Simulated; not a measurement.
# Cu4, PBE: a self-consistent calculation at fixed positions

Program: an electronic-structure code (development build), plane waves with its own PAW datasets. The cell is strained, with displaced atoms. It was generated, and needn't be a real material.

## Input

Lengths are in Å, energies in eV and positions fractional. Keys for the starting density, mixing and convergence are left out.

```yaml
crystal:
  lattice:
    - [-1.838502, 1.943106, 3.64236]
    - [1.885099, -1.833389, 3.610799]
    - [1.811954, 1.838401, 0.039079]
  atoms:
    - { symbol: Cu, position: [0.005612, 0.991818, 0.006227] }
    - { symbol: Cu, position: [0.993291, 0.510134, 0.489405] }
    - { symbol: Cu, position: [0.468923, 0.023698, 0.506262] }
    - { symbol: Cu, position: [0.456844, 0.498629, 0.079687] }
kpoints:
  mp_grid: { grid: [4, 4, 7], shift: [0.5, 0.0, 0.5] }
magnetization:
  spin_polarized: false
scf:
  occupations: { method: fermi_dirac }
  lower_state_search: "off"
hamiltonian:
  pseudopotentials: { kind: paw }
  xc: pbe
basis:
  ecutwfc: 420
```

## Result

- Free energy: -26500.3591 eV per cell, -6625.0898 eV per atom (its zero depends on the PAW datasets)
- Energy extrapolated to zero smearing: -26500.3374 eV per cell
- Valence electrons: 76
- k-points at the start of the run: 56
- Spin: not polarised

Electrons near each atom are the smooth valence density's integral over a sphere (radii in Å: Cu 1.40). The spheres may overlap, only waves up to 11 Å⁻¹ are summed, and the values aren't ionic charges.

| Atom | Electrons |
|---|---|
| Cu 1 | 18.69 |
| Cu 2 | 18.71 |
| Cu 3 | 18.70 |
| Cu 4 | 18.70 |

Long-wave Fourier components of the smooth valence density, as its integral over the cell times exp(-iG·r), in electrons:

| h k l | d, Å | Re | Im |
|---|---|---|---|
| 1 0 0 | 4.304 | 0.90 | -7.53 |
| 0 1 0 | 4.256 | -0.17 | -0.69 |
| 1 1 0 | 3.625 | -0.59 | 4.22 |
| 1 -1 0 | 2.651 | 0.36 | -3.70 |
| 0 0 1 | 2.580 | -1.63 | -7.38 |
| 1 0 1 | 2.242 | 0.21 | 2.47 |
| 0 1 1 | 2.213 | 1.67 | 8.28 |
| 2 1 0 | 2.209 | 1.46 | -3.96 |
| 0 1 -1 | 2.200 | 1.47 | -5.08 |
| 1 2 0 | 2.189 | 0.50 | -2.45 |
| 1 0 -1 | 2.185 | 3.12 | -5.29 |
| 2 0 0 | 2.152 | 45.3 | 10.9 |
| 1 1 1 | 2.133 | 47.3 | -2.26 |
| 0 2 0 | 2.128 | 46.9 | -3.57 |

This state isn't known to be the ground state.
